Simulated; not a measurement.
# Au4Sc6, PBE: a self-consistent calculation at fixed positions

Program: an electronic-structure code (development build), plane waves with its own PAW datasets. The cell is a known structure type with other elements put in, at an estimated volume. It was generated, and needn't be a real material.

## Input

Lengths are in Å, energies in eV and positions fractional. Keys for the starting density, mixing and convergence are left out.

```yaml
crystal:
  lattice:
    - [7.626496, 0.0, 0.0]
    - [0.0, 7.626496, 0.0]
    - [0.0, 0.0, 3.697322]
  atoms:
    - { symbol: Au, position: [0.63399, 0.13399, 0.0] }
    - { symbol: Au, position: [0.86601, 0.63399, 0.0] }
    - { symbol: Au, position: [0.36601, 0.86601, 0.0] }
    - { symbol: Au, position: [0.13399, 0.36601, 0.0] }
    - { symbol: Sc, position: [0.0, 0.0, 0.0] }
    - { symbol: Sc, position: [0.5, 0.5, 0.0] }
    - { symbol: Sc, position: [0.16226, 0.66226, 0.5] }
    - { symbol: Sc, position: [0.33774, 0.16226, 0.5] }
    - { symbol: Sc, position: [0.83774, 0.33774, 0.5] }
    - { symbol: Sc, position: [0.66226, 0.83774, 0.5] }
kpoints:
  mp_grid: { grid: [3, 3, 5], shift: [0.0, 0.0, 0.0] }
magnetization:
  spin_polarized: false
scf:
  occupations: { method: gaussian, width: 0.0293 }
  lower_state_search: "off"
hamiltonian:
  pseudopotentials: { kind: paw }
  xc: pbe
basis:
  ecutwfc: 420
```

## Result

- Free energy: -65418.7842 eV per cell, -6541.8784 eV per atom (its zero depends on the PAW datasets)
- Energy extrapolated to zero smearing: -65418.7786 eV per cell
- Valence electrons: 142
- k-points at the start of the run: 9
- Spin: not polarised

Electrons near each atom are the smooth valence density's integral over a sphere (radii in Å: Au 1.40, Sc 1.40). The spheres may overlap, only waves up to 11 Å⁻¹ are summed, and the values aren't ionic charges.

| Atom | Electrons |
|---|---|
| Au 1 | 17.96 |
| Au 2 | 17.96 |
| Au 3 | 17.96 |
| Au 4 | 17.96 |
| Sc 5 | 9.42 |
| Sc 6 | 9.42 |
| Sc 7 | 9.46 |
| Sc 8 | 9.46 |
| Sc 9 | 9.46 |
| Sc 10 | 9.46 |

Long-wave Fourier components of the smooth valence density, as its integral over the cell times exp(-iG·r), in electrons:

| h k l | d, Å | Re | Im |
|---|---|---|---|
| 1 1 0 | 5.393 | -20.7 | 0.00 |
| 1 -1 0 | 5.393 | -20.7 | 0.00 |
| 0 2 0 | 3.813 | -5.01 | 0.00 |
| 2 0 0 | 3.813 | -5.01 | 0.00 |
| 0 0 1 | 3.697 | 40.2 | 0.00 |
| 1 2 0 | 3.411 | 17.3 | 0.00 |
| 1 -2 0 | 3.411 | -17.3 | 0.00 |
| 2 1 0 | 3.411 | -17.3 | 0.00 |
| 2 -1 0 | 3.411 | 17.3 | 0.00 |
| 1 1 1 | 3.049 | -1.33 | 0.00 |
| 1 1 -1 | 3.049 | -1.33 | 0.00 |
| 1 -1 1 | 3.049 | -1.33 | 0.00 |
| 1 -1 -1 | 3.049 | -1.33 | 0.00 |
| 2 2 0 | 2.696 | 16.5 | 0.00 |

This state isn't known to be the ground state.
